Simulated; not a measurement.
# FNa2, Hartree-Fock: a self-consistent calculation at fixed positions

Program: an electronic-structure code (development build), plane waves with its own PAW datasets. The cell is a known structure type with other elements put in, at an estimated volume. It was generated, and needn't be a real material.

## Input

Lengths are in Å, energies in eV and positions fractional. Keys for the starting density, mixing and convergence are left out.

```yaml
crystal:
  lattice:
    - [0.0, 3.121516, 3.121516]
    - [3.121516, 0.0, 3.121516]
    - [3.121516, 3.121516, 0.0]
  atoms:
    - { symbol: F, position: [0.0, 0.0, 0.0] }
    - { symbol: Na, position: [0.25, 0.25, 0.25] }
    - { symbol: Na, position: [0.75, 0.75, 0.75] }
kpoints:
  mp_grid: { grid: [3, 3, 3], shift: [0, 0, 0] }
magnetization:
  spin_polarized: false
scf:
  occupations: { method: fermi_dirac }
hamiltonian:
  pseudopotentials: { kind: paw }
  xc: hf
basis:
  ecutwfc: 420
```

## Result

The hybrid ran on the mesh above. Its free energy and density were then corrected to a 5×5×5 mesh, by adding the change that a PBE run showed between the two meshes.

- Free energy: -3754.6364 eV per cell, -1251.5455 eV per atom (its zero depends on the PAW datasets)
- Valence electrons: 25
- k-points at the start of the run: 4
- Spin: not polarised

Electrons near each atom are the smooth valence density's integral over a sphere (radii in Å: F 0.96, Na 1.40). The spheres may overlap, only waves up to 11 Å⁻¹ are summed, and the values aren't ionic charges.

| Atom | Electrons |
|---|---|
| F 1 | 6.77 |
| Na 2 | 8.20 |
| Na 3 | 8.20 |

Long-wave Fourier components of the smooth valence density, as its integral over the cell times exp(-iG·r), in electrons:

| h k l | d, Å | Re | Im |
|---|---|---|---|
| 0 0 1 | 3.604 | 6.09 | 0.00 |
| 0 1 0 | 3.604 | 6.09 | 0.00 |
| 1 0 0 | 3.604 | 6.09 | 0.00 |
| 1 1 1 | 3.604 | 6.09 | 0.00 |
| 0 1 1 | 3.122 | -7.72 | 0.00 |
| 1 0 1 | 3.122 | -7.72 | 0.00 |
| 1 1 0 | 3.122 | -7.72 | 0.00 |
| 0 1 -1 | 2.207 | 15.9 | 0.00 |
| 1 0 -1 | 2.207 | 15.9 | 0.00 |
| 1 1 2 | 2.207 | 15.9 | 0.00 |
| 1 2 1 | 2.207 | 15.9 | 0.00 |
| 1 -1 0 | 2.207 | 15.9 | 0.00 |
| 2 1 1 | 2.207 | 15.9 | 0.00 |
| 0 1 2 | 1.882 | 3.70 | 0.00 |

This state isn't known to be the ground state.
